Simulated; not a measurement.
# Pd4H16Rb8, a composed functional: a self-consistent calculation at fixed positions

Program: an electronic-structure code (development build), plane waves with its own PAW datasets. The cell is a slab in vacuum. It was generated, and needn't be a real material.

## Input

Lengths are in Å, energies in eV and positions fractional. Keys for the starting density, mixing and convergence are left out.

```yaml
crystal:
  lattice:
    - [7.997232, 0.0, 0.0]
    - [-0.562434, -5.528757, 0.0]
    - [0.0, 0.0, 23.455768]
  atoms:
    - { symbol: Pd, position: [0.016451, 0.993403, 0.101891] }
    - { symbol: Pd, position: [0.082567, 0.997104, 0.352518] }
    - { symbol: Pd, position: [0.552682, 0.491283, 0.226676] }
    - { symbol: Pd, position: [0.614218, 0.498616, 0.477978] }
    - { symbol: H, position: [0.037998, 0.20081, 0.152449] }
    - { symbol: H, position: [0.089752, 0.195472, 0.403147] }
    - { symbol: H, position: [0.542198, 0.700785, 0.175114] }
    - { symbol: H, position: [0.601271, 0.698003, 0.426623] }
    - { symbol: H, position: [0.008556, 0.797885, 0.048711] }
    - { symbol: H, position: [0.071489, 0.801307, 0.301561] }
    - { symbol: H, position: [0.506686, 0.297889, 0.023934] }
    - { symbol: H, position: [0.567692, 0.296112, 0.276783] }
    - { symbol: H, position: [0.222589, 0.997768, 0.09988] }
    - { symbol: H, position: [0.284553, 0.988218, 0.353246] }
    - { symbol: H, position: [0.750636, 0.499302, 0.227972] }
    - { symbol: H, position: [0.807925, 0.498974, 0.479212] }
    - { symbol: H, position: [0.35446, 0.490778, 0.22646] }
    - { symbol: H, position: [0.413221, 0.495547, 0.480673] }
    - { symbol: H, position: [0.823052, 0.989135, 0.098948] }
    - { symbol: H, position: [0.885507, 0.988895, 0.351601] }
    - { symbol: Rb, position: [0.277042, 0.502412, 0.101075] }
    - { symbol: Rb, position: [0.335849, 0.495752, 0.352029] }
    - { symbol: Rb, position: [0.770498, 0.498039, 0.100543] }
    - { symbol: Rb, position: [0.826526, 0.498393, 0.351854] }
    - { symbol: Rb, position: [0.300245, 0.999112, 0.226677] }
    - { symbol: Rb, position: [0.364745, 0.993244, 0.476005] }
    - { symbol: Rb, position: [0.802598, 0.000498, 0.226673] }
    - { symbol: Rb, position: [0.85895, 0.000914, 0.476197] }
kpoints:
  mp_grid: { grid: [3, 3, 1], shift: [0.0, 0.0, 0.0] }
magnetization:
  spin_polarized: false
scf:
  occupations: { method: fermi_dirac, width: 0.1056 }
  lower_state_search: "off"
hamiltonian:
  pseudopotentials: { kind: paw }
  xc: { exchange: r2scan, correlation: pbe }
basis:
  ecutwfc: 500
```

## Result

- Free energy: -54421.8119 eV per cell, -1943.6361 eV per atom (its zero depends on the PAW datasets)
- Energy extrapolated to zero smearing: -54421.6601 eV per cell
- Valence electrons: 160
- k-points at the start of the run: 5
- Spin: not polarised

Electrons near each atom are the smooth valence density's integral over a sphere (radii in Å: Pd 1.40, H 0.66, Rb 1.40). The spheres may overlap, only waves up to 11 Å⁻¹ are summed, and the values aren't ionic charges.

| Atom | Electrons |
|---|---|
| Pd 1 | 17.75 |
| Pd 2 | 17.85 |
| Pd 3 | 17.82 |
| Pd 4 | 17.65 |
| H 5 | 0.70 |
| H 6 | 0.72 |
| H 7 | 0.68 |
| H 8 | 0.67 |
| H 9 | 0.68 |
| H 10 | 0.72 |
| H 11 | 0.51 |
| H 12 | 0.72 |
| H 13 | 0.69 |
| H 14 | 0.71 |
| H 15 | 0.74 |
| H 16 | 0.75 |
| H 17 | 0.73 |
| H 18 | 0.72 |
| H 19 | 0.75 |
| H 20 | 0.74 |
| Rb 21 | 7.48 |
| Rb 22 | 7.50 |
| Rb 23 | 7.49 |
| Rb 24 | 7.49 |
| Rb 25 | 7.50 |
| Rb 26 | 7.48 |
| Rb 27 | 7.50 |
| Rb 28 | 7.49 |

Long-wave Fourier components of the smooth valence density, as its integral over the cell times exp(-iG·r), in electrons:

| h k l | d, Å | Re | Im |
|---|---|---|---|
| 0 0 1 | 23.456 | -22.9 | -100 |
| 0 0 2 | 11.728 | 0.56 | 0.09 |
| 1 0 0 | 7.956 | 1.94 | 7.24 |
| 0 0 3 | 7.819 | -24.0 | -29.6 |
| 1 0 1 | 7.535 | 14.9 | -11.2 |
| 1 0 -1 | 7.535 | 16.3 | -3.05 |
| 1 0 2 | 6.584 | 8.41 | 6.57 |
| 1 0 -2 | 6.584 | -1.37 | 8.61 |
| 0 0 4 | 5.864 | 0.33 | 0.05 |
| 1 0 3 | 5.577 | 20.9 | -49.6 |
| 1 0 -3 | 5.577 | 31.0 | 10.6 |
| 0 1 0 | 5.529 | -0.11 | 0.02 |
| 0 1 1 | 5.381 | 4.36 | -1.52 |
| 0 1 -1 | 5.381 | 4.89 | 1.43 |

This state isn't known to be the ground state.
